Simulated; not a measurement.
# Cr2Si4, PBE0: a self-consistent calculation at fixed positions

Program: an electronic-structure code (development build), plane waves with its own PAW datasets. The cell is a known structure type with other elements put in, at an estimated volume. It was generated, and needn't be a real material.

## Input

Lengths are in Å, energies in eV and positions fractional. Keys for the starting density, mixing and convergence are left out.

```yaml
crystal:
  lattice:
    - [3.60673614, 0.0, 0.0]
    - [1.80336857, -7.08258396, 0.0]
    - [0.0, 0.0, -3.55825854]
  atoms:
    - { symbol: Cr, position: [0.106, 0.788, 0.75], spin: 3.0 }
    - { symbol: Cr, position: [0.894, 0.212, 0.25], spin: -3.0 }
    - { symbol: Si, position: [0.75, 0.5, 0.75], spin: 0.0 }
    - { symbol: Si, position: [0.25, 0.5, 0.25], spin: 0.0 }
    - { symbol: Si, position: [0.355, 0.29, 0.75], spin: 0.0 }
    - { symbol: Si, position: [0.645, 0.71, 0.25], spin: 0.0 }
kpoints:
  mp_grid: { grid: [5, 3, 5], shift: [0, 0, 0] }
magnetization:
  spin_polarized: true
scf:
  occupations: { method: gaussian, width: 0.0135 }
hamiltonian:
  pseudopotentials: { kind: paw }
  xc: pbe0
basis:
  ecutwfc: 420
```

## Result

- Free energy: -9294.8546 eV per cell, -1549.1424 eV per atom (its zero depends on the PAW datasets)
- Energy extrapolated to zero smearing: -9294.8546 eV per cell
- Valence electrons: 44
- k-points at the start of the run: 24
- Spin: collinear
- Total spin moment of the cell: about -0.3 μB

Electrons near each atom are the smooth valence density's integral over a sphere (radii in Å: Cr 1.40, Si 1.40). The spheres may overlap, only waves up to 11 Å⁻¹ are summed, and the values aren't ionic charges. The spin moments are the program's own, from other spheres that don't overlap.

| Atom | Electrons | Spin moment, μB |
|---|---|---|
| Cr 1 | 13.27 | 3.58 |
| Cr 2 | 13.28 | -3.67 |
| Si 3 | 4.22 | -0.02 |
| Si 4 | 4.21 | -0.03 |
| Si 5 | 3.98 | 0.08 |
| Si 6 | 3.98 | -0.11 |

Long-wave Fourier components of the smooth valence density, as the integral over the cell of the density times exp(-iG·r), in electrons:

| h k l | d, Å | Re | Im |
|---|---|---|---|
| 0 1 0 | 7.083 | -1.89 | 0.00 |
| 0 2 0 | 3.541 | -18.1 | -0.01 |
| 1 0 0 | 3.495 | 14.2 | 0.01 |
| 1 1 0 | 3.495 | 14.2 | 0.00 |
| 0 1 1 | 3.180 | -16.5 | -0.01 |
| 0 1 -1 | 3.180 | 16.5 | 0.01 |
| 1 2 0 | 2.866 | -5.91 | -0.01 |
| 1 -1 0 | 2.866 | -5.92 | 0.01 |
| 0 2 1 | 2.510 | -8.11 | 0.01 |
| 0 2 -1 | 2.510 | 8.11 | -0.01 |
| 1 1 1 | 2.494 | -9.99 | -0.01 |
| 1 1 -1 | 2.494 | 9.99 | 0.01 |
| 1 0 1 | 2.494 | 10.0 | -0.01 |
| 1 0 -1 | 2.494 | -10.0 | 0.01 |

This state isn't known to be the ground state.
